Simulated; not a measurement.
# NLi3, PBE: a self-consistent calculation at fixed positions

Program: an electronic-structure code (development build), plane waves with its own PAW datasets. The cell is strained, with displaced atoms. It was generated, and needn't be a real material.

## Input

Lengths are in Å, energies in eV and positions fractional. Keys for the starting density, mixing and convergence are left out.

```yaml
crystal:
  lattice:
    - [1.857323, 3.19559, -0.021851]
    - [-1.878519, 3.207828, -0.004429]
    - [-0.018318, -0.015952, 3.816705]
  atoms:
    - { symbol: "N", position: [0.988035, 0.989525, 0.98322] }
    - { symbol: Li, position: [0.003662, 0.035385, 0.494134] }
    - { symbol: Li, position: [0.331161, 0.337906, 0.008355] }
    - { symbol: Li, position: [0.708966, 0.649002, 0.999976] }
kpoints:
  mp_grid: { grid: [6, 6, 5], shift: [0.5, 0.5, 0.5] }
magnetization:
  spin_polarized: false
scf:
  occupations: { method: fermi_dirac }
  lower_state_search: "off"
hamiltonian:
  pseudopotentials: { kind: paw }
  xc: pbe
basis:
  ecutwfc: 420
```

## Result

- Free energy: -999.4446 eV per cell, -249.8611 eV per atom (its zero depends on the PAW datasets)
- Energy extrapolated to zero smearing: -999.4445 eV per cell
- Valence electrons: 14
- k-points at the start of the run: 90
- Spin: not polarised

Electrons near each atom are the smooth valence density's integral over a sphere (radii in Å: N 1.02, Li 1.40). The spheres may overlap, only waves up to 11 Å⁻¹ are summed, and the values aren't ionic charges.

| Atom | Electrons |
|---|---|
| N 1 | 4.74 |
| Li 2 | 3.41 |
| Li 3 | 3.20 |
| Li 4 | 3.26 |

Long-wave Fourier components of the smooth valence density, as the integral over the cell of the density times exp(-iG·r), in electrons:

| h k l | d, Å | Re | Im |
|---|---|---|---|
| 0 0 1 | 3.817 | 6.41 | 0.27 |
| 0 1 0 | 3.236 | 3.57 | -0.25 |
| 1 0 0 | 3.217 | 4.31 | 0.43 |
| 1 1 0 | 3.202 | 3.49 | 0.27 |
| 1 0 -1 | 2.475 | -0.04 | 0.14 |
| 0 1 1 | 2.473 | -0.85 | 0.74 |
| 0 1 -1 | 2.463 | -0.64 | 0.19 |
| 1 1 -1 | 2.463 | -0.78 | 0.68 |
| 1 0 1 | 2.445 | -0.27 | 0.68 |
| 1 1 1 | 2.443 | -0.76 | 1.21 |
| 0 0 2 | 1.908 | 6.09 | 0.32 |
| 1 -1 0 | 1.868 | 5.86 | -0.15 |
| 1 2 0 | 1.859 | 5.73 | -0.44 |
| 2 1 0 | 1.848 | 5.70 | -0.60 |

This state isn't known to be the ground state.
